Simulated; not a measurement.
# BaTiO3, HSE06: a self-consistent calculation at fixed positions

Program: an electronic-structure code (development build), plane waves with its own PAW datasets. The cell matches entry 2100858 of the Crystallography Open Database, at 1.045 times its volume per atom.

## Input

Lengths are in Å, energies in eV and positions fractional. Keys for the starting density, mixing and convergence are left out.

```yaml
crystal:
  lattice:
    - [4.05851452, 0.0, 0.0]
    - [0.0, 4.05851452, 0.0]
    - [0.0, 0.0, 4.07698168]
  atoms:
    - { symbol: Ba, position: [0.0, 0.0, 0.0] }
    - { symbol: Ti, position: [0.5, 0.5, 0.482], spin: 1.0 }
    - { symbol: O, position: [0.5, 0.5, 0.016] }
    - { symbol: O, position: [0.5, 0.0, 0.515] }
    - { symbol: O, position: [0.0, 0.5, 0.515] }
kpoints:
  mp_grid: { grid: [3, 3, 3], shift: [0, 0, 0] }
magnetization:
  spin_polarized: true
scf:
  occupations: { method: fermi_dirac }
hamiltonian:
  pseudopotentials: { kind: paw }
  xc: hse06
basis:
  ecutwfc: 420
```

## Result

The hybrid ran on the mesh above. Its free energy and density were then corrected to a 5×5×5 mesh, by adding the change that a PBE run showed between the two meshes.

- Free energy: -10163.3573 eV per cell, -2032.6715 eV per atom (its zero depends on the PAW datasets)
- Valence electrons: 40
- k-points at the start of the run: 6
- Spin: collinear, with every site's spin moment under 0.01 μB

Electrons near each atom are the smooth valence density's integral over a sphere (radii in Å: Ba 1.40, Ti 1.40, O 0.95). The spheres may overlap, only waves up to 11 Å⁻¹ are summed, and the values aren't ionic charges.

| Atom | Electrons |
|---|---|
| Ba 1 | 7.40 |
| Ti 2 | 11.42 |
| O 3 | 5.73 |
| O 4 | 5.72 |
| O 5 | 5.72 |

Long-wave Fourier components of the smooth valence density, as its integral over the cell times exp(-iG·r), in electrons:

| h k l | d, Å | Re | Im |
|---|---|---|---|
| 0 0 1 | 4.077 | -8.44 | -0.54 |
| 0 1 0 | 4.059 | -8.48 | 0.00 |
| 1 0 0 | 4.059 | -8.48 | 0.00 |
| 0 1 1 | 2.876 | 5.53 | 1.25 |
| 0 1 -1 | 2.876 | 5.53 | -1.25 |
| 1 0 1 | 2.876 | 5.53 | 1.25 |
| 1 0 -1 | 2.876 | 5.53 | -1.25 |
| 1 1 0 | 2.870 | 5.52 | 0.00 |
| 1 -1 0 | 2.870 | 5.52 | 0.00 |
| 1 1 1 | 2.347 | 7.31 | -1.74 |
| 1 1 -1 | 2.347 | 7.31 | 1.74 |
| 1 -1 1 | 2.347 | 7.31 | -1.74 |
| 1 -1 -1 | 2.347 | 7.31 | 1.74 |
| 0 0 2 | 2.038 | 14.9 | -0.74 |

This state isn't known to be the ground state. A hybrid can settle in a wrong state on a partly filled d or f shell, so these values are doubtful.
